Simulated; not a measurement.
# I2Li2O4H8, r2SCAN: a self-consistent calculation at fixed positions

Program: an electronic-structure code (development build), plane waves with its own PAW datasets. The cell is a slab in vacuum. It was generated, and needn't be a real material.

## Input

Lengths are in Å, energies in eV and positions fractional. Keys for the starting density, mixing and convergence are left out.

```yaml
crystal:
  lattice:
    - [7.086658, 0.0, 0.0]
    - [2.884825, 6.238631, 0.0]
    - [0.0, 0.0, 15.997877]
  atoms:
    - { symbol: I, position: [0.444432, 0.227487, 0.283748] }
    - { symbol: I, position: [0.005094, 0.774488, 0.12739] }
    - { symbol: Li, position: [0.737706, 0.485535, 0.301267] }
    - { symbol: Li, position: [0.719182, 0.534885, 0.112046] }
    - { symbol: O, position: [0.930627, 0.307548, 0.196163] }
    - { symbol: O, position: [0.51663, 0.692963, 0.208038] }
    - { symbol: O, position: [0.574671, 0.315263, 0.08281] }
    - { symbol: O, position: [0.538053, 0.689933, 0.015631] }
    - { symbol: H, position: [0.924295, 0.168846, 0.200666] }
    - { symbol: H, position: [0.521328, 0.837177, 0.20875] }
    - { symbol: H, position: [0.065356, 0.290996, 0.22559] }
    - { symbol: H, position: [0.38199, 0.713281, 0.187054] }
    - { symbol: H, position: [0.702715, 0.17391, 0.073113] }
    - { symbol: H, position: [0.3918, 0.840058, 0.025637] }
    - { symbol: H, position: [0.4819, 0.264627, 0.118418] }
    - { symbol: H, position: [0.956147, 0.740381, 0.288998] }
kpoints:
  mp_grid: { grid: [3, 3, 1], shift: [0.5, 0.0, 0.0] }
magnetization:
  spin_polarized: false
scf:
  occupations: { method: fermi_dirac }
  lower_state_search: "off"
hamiltonian:
  pseudopotentials: { kind: paw }
  xc: r2scan
basis:
  ecutwfc: 500
```

## Result

- Free energy: -17868.2251 eV per cell, -1116.7641 eV per atom (its zero depends on the PAW datasets)
- Energy extrapolated to zero smearing: -17868.1142 eV per cell
- Valence electrons: 72
- k-points at the start of the run: 5
- Spin: not polarised

Electrons near each atom are the smooth valence density's integral over a sphere (radii in Å: I 1.40, Li 1.40, O 0.95, H 0.66). The spheres may overlap, only waves up to 11 Å⁻¹ are summed, and the values aren't ionic charges.

| Atom | Electrons |
|---|---|
| I 1 | 15.09 |
| I 2 | 14.98 |
| Li 3 | 2.38 |
| Li 4 | 2.97 |
| O 5 | 5.96 |
| O 6 | 6.00 |
| O 7 | 5.88 |
| O 8 | 5.53 |
| H 9 | 1.02 |
| H 10 | 0.95 |
| H 11 | 0.90 |
| H 12 | 1.04 |
| H 13 | 0.92 |
| H 14 | 0.74 |
| H 15 | 0.89 |
| H 16 | 0.44 |

Long-wave Fourier components of the smooth valence density, as its integral over the cell times exp(-iG·r), in electrons:

| h k l | d, Å | Re | Im |
|---|---|---|---|
| 0 0 1 | 15.998 | 27.5 | -53.5 |
| 0 0 2 | 7.999 | -19.6 | -26.1 |
| 1 0 0 | 6.432 | -12.2 | 6.14 |
| 0 1 0 | 6.239 | -7.80 | 0.42 |
| 1 0 1 | 5.968 | 4.02 | 13.5 |
| 1 0 -1 | 5.968 | -1.50 | -0.64 |
| 1 1 0 | 5.878 | 3.78 | 8.90 |
| 0 1 1 | 5.812 | -10.2 | 18.1 |
| 0 1 -1 | 5.812 | 1.00 | 8.68 |
| 1 1 1 | 5.517 | 18.2 | -0.11 |
| 1 1 -1 | 5.517 | -0.14 | -0.49 |
| 0 0 3 | 5.333 | -5.86 | 1.94 |
| 1 0 2 | 5.013 | 9.70 | -9.19 |
| 1 0 -2 | 5.013 | -3.88 | 15.6 |

This state isn't known to be the ground state.
